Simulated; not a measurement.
# Cu4O8Rb4, PBE +U: a self-consistent calculation at fixed positions

Program: an electronic-structure code (development build), plane waves with its own PAW datasets. The cell matches entry 1527506 of the Crystallography Open Database, at 1.003 times its volume per atom.

## Input

Lengths are in Å, energies in eV and positions fractional. Keys for the starting density, mixing and convergence are left out.

```yaml
crystal:
  lattice:
    - [4.78501251, 12.03260468, 0.0]
    - [2.39250625, -6.01630234, 0.0]
    - [0.0, 0.0, -5.43569413]
  atoms:
    - { symbol: Cu, position: [0.0, 0.0, 0.75] }
    - { symbol: Cu, position: [0.5, 0.0, 0.75] }
    - { symbol: Cu, position: [0.0, 0.0, 0.25] }
    - { symbol: Cu, position: [0.5, 0.0, 0.25] }
    - { symbol: O, position: [0.052, 0.896, 0.0] }
    - { symbol: O, position: [0.552, 0.896, 0.0] }
    - { symbol: O, position: [0.448, 0.104, 0.5] }
    - { symbol: O, position: [0.948, 0.104, 0.5] }
    - { symbol: O, position: [0.448, 0.104, 0.0] }
    - { symbol: O, position: [0.948, 0.104, 0.0] }
    - { symbol: O, position: [0.052, 0.896, 0.5] }
    - { symbol: O, position: [0.552, 0.896, 0.5] }
    - { symbol: Rb, position: [0.154, 0.692, 0.75] }
    - { symbol: Rb, position: [0.654, 0.692, 0.75] }
    - { symbol: Rb, position: [0.346, 0.308, 0.25] }
    - { symbol: Rb, position: [0.846, 0.308, 0.25] }
kpoints:
  mp_grid: { grid: [2, 4, 4], shift: [0.0, 0.5, 0.5] }
magnetization:
  spin_polarized: false
scf:
  occupations: { method: cold, width: 0.0405 }
hamiltonian:
  pseudopotentials: { kind: paw }
  xc: pbe
  hubbard:
    projectors: all-electron-ortho-atomic
    sites: [{ species: Cu, l: d, u_eff: 1.25 }]
basis:
  ecutwfc: 420
```

## Result

- Free energy: -44104.3409 eV per cell, -2756.5213 eV per atom (its zero depends on the PAW datasets)
- Energy extrapolated to zero smearing: -44104.3409 eV per cell
- Valence electrons: 160
- k-points at the start of the run: 8
- Spin: not polarised

Electrons near each atom are the smooth valence density's integral over a sphere (radii in Å: Cu 1.40, O 0.95, Rb 1.40). The spheres may overlap, only waves up to 11 Å⁻¹ are summed, and the values aren't ionic charges.

| Atom | Electrons |
|---|---|
| Cu 1 | 19.77 |
| Cu 2 | 19.77 |
| Cu 3 | 19.77 |
| Cu 4 | 19.77 |
| O 5 | 5.61 |
| O 6 | 5.61 |
| O 7 | 5.61 |
| O 8 | 5.61 |
| O 9 | 5.61 |
| O 10 | 5.61 |
| O 11 | 5.61 |
| O 12 | 5.61 |
| Rb 13 | 7.50 |
| Rb 14 | 7.50 |
| Rb 15 | 7.50 |
| Rb 16 | 7.50 |

Eigenvalues of the Hubbard occupation matrices (for one spin):

- Cu 1 3d: 0.65 0.97 0.99 0.99 1.00
- Cu 2 3d: 0.65 0.97 0.99 0.99 1.00
- Cu 3 3d: 0.65 0.97 0.99 0.99 1.00
- Cu 4 3d: 0.65 0.97 0.99 0.99 1.00

Long-wave Fourier components of the smooth valence density, as its integral over the cell times exp(-iG·r), in electrons:

| h k l | d, Å | Re | Im |
|---|---|---|---|
| 2 -1 0 | 6.016 | 60.4 | 0.00 |
| 2 0 0 | 4.446 | 91.2 | 0.00 |
| 0 1 0 | 4.446 | 91.2 | 0.00 |
| 2 -1 1 | 4.033 | -15.1 | 0.00 |
| 2 -1 -1 | 4.033 | 15.1 | 0.00 |
| 2 0 1 | 3.442 | 18.4 | 0.00 |
| 2 0 -1 | 3.442 | -18.4 | 0.00 |
| 0 1 1 | 3.442 | -18.4 | 0.00 |
| 0 1 -1 | 3.442 | 18.4 | 0.00 |
| 4 -1 0 | 3.074 | 59.5 | 0.00 |
| 2 -2 0 | 3.074 | 59.5 | 0.00 |
| 4 -2 0 | 3.008 | 27.9 | 0.00 |
| 0 0 2 | 2.718 | -35.8 | 0.00 |
| 4 -1 1 | 2.676 | -6.60 | 0.00 |

This state isn't known to be the ground state.
